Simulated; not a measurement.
# RhF6Ba, a composed functional: a self-consistent calculation at fixed positions

Program: an electronic-structure code (development build), plane waves with its own PAW datasets. The cell is a known structure type with other elements put in, then strained and with its atoms displaced. It was generated, and needn't be a real material.

## Input

Lengths are in Å, energies in eV and positions fractional. Keys for the starting density, mixing and convergence are left out.

```yaml
crystal:
  lattice:
    - [3.591372, 2.056625, 2.358758]
    - [-3.562794, 2.023725, 2.344158]
    - [-0.014203, -4.117407, 2.384061]
  atoms:
    - { symbol: Rh, position: [0.974882, 0.043708, 0.038897] }
    - { symbol: F, position: [0.232345, 0.315154, 0.92434] }
    - { symbol: F, position: [0.942421, 0.186758, 0.343494] }
    - { symbol: F, position: [0.338269, 0.940629, 0.256926] }
    - { symbol: F, position: [0.788152, 0.63521, 0.087238] }
    - { symbol: F, position: [0.075377, 0.732496, 0.663648] }
    - { symbol: F, position: [0.650752, 0.070973, 0.788626] }
    - { symbol: Ba, position: [0.515672, 0.4869, 0.487549] }
kpoints:
  mp_grid: { grid: [4, 4, 4], shift: [0.0, 0.0, 0.0] }
magnetization:
  spin_polarized: false
scf:
  occupations: { method: fermi_dirac }
  lower_state_search: "off"
hamiltonian:
  pseudopotentials: { kind: paw }
  xc:
    exchange: { pbe: { weight: 1.0, kappa: 0.527, mu: 0.1393 } }
    correlation: { pbe: { weight: 1.0, beta: 0.0329 } }
basis:
  ecutwfc: 420
```

## Result

- Free energy: -17053.2809 eV per cell, -2131.6601 eV per atom (its zero depends on the PAW datasets)
- Energy extrapolated to zero smearing: -17053.1737 eV per cell
- Valence electrons: 69
- k-points at the start of the run: 36
- Spin: not polarised

Electrons near each atom are the smooth valence density's integral over a sphere (radii in Å: Rh 1.40, F 0.96, Ba 1.40). The spheres may overlap, only waves up to 11 Å⁻¹ are summed, and the values aren't ionic charges.

| Atom | Electrons |
|---|---|
| Rh 1 | 18.00 |
| F 2 | 6.72 |
| F 3 | 7.06 |
| F 4 | 6.67 |
| F 5 | 6.67 |
| F 6 | 6.63 |
| F 7 | 6.72 |
| Ba 8 | 7.36 |

Long-wave Fourier components of the smooth valence density, as its integral over the cell times exp(-iG·r), in electrons:

| h k l | d, Å | Re | Im |
|---|---|---|---|
| 0 0 1 | 4.672 | 12.6 | -4.06 |
| 1 0 0 | 4.667 | 14.0 | 1.57 |
| 0 1 0 | 4.629 | 13.5 | -4.90 |
| 1 -1 0 | 3.577 | 10.6 | 2.24 |
| 1 0 -1 | 3.575 | 10.6 | 5.78 |
| 0 1 -1 | 3.546 | 11.0 | -0.30 |
| 1 0 1 | 3.083 | 9.87 | -0.36 |
| 0 1 1 | 3.080 | 7.72 | -8.10 |
| 1 1 0 | 3.057 | 7.64 | -1.03 |
| 1 -1 -1 | 2.846 | 12.8 | 8.34 |
| 1 -1 1 | 2.834 | 12.8 | -1.45 |
| 1 1 -1 | 2.813 | 14.7 | 3.00 |
| 1 1 1 | 2.362 | -21.7 | -3.92 |
| 0 0 2 | 2.336 | 1.40 | -1.26 |

This state isn't known to be the ground state.
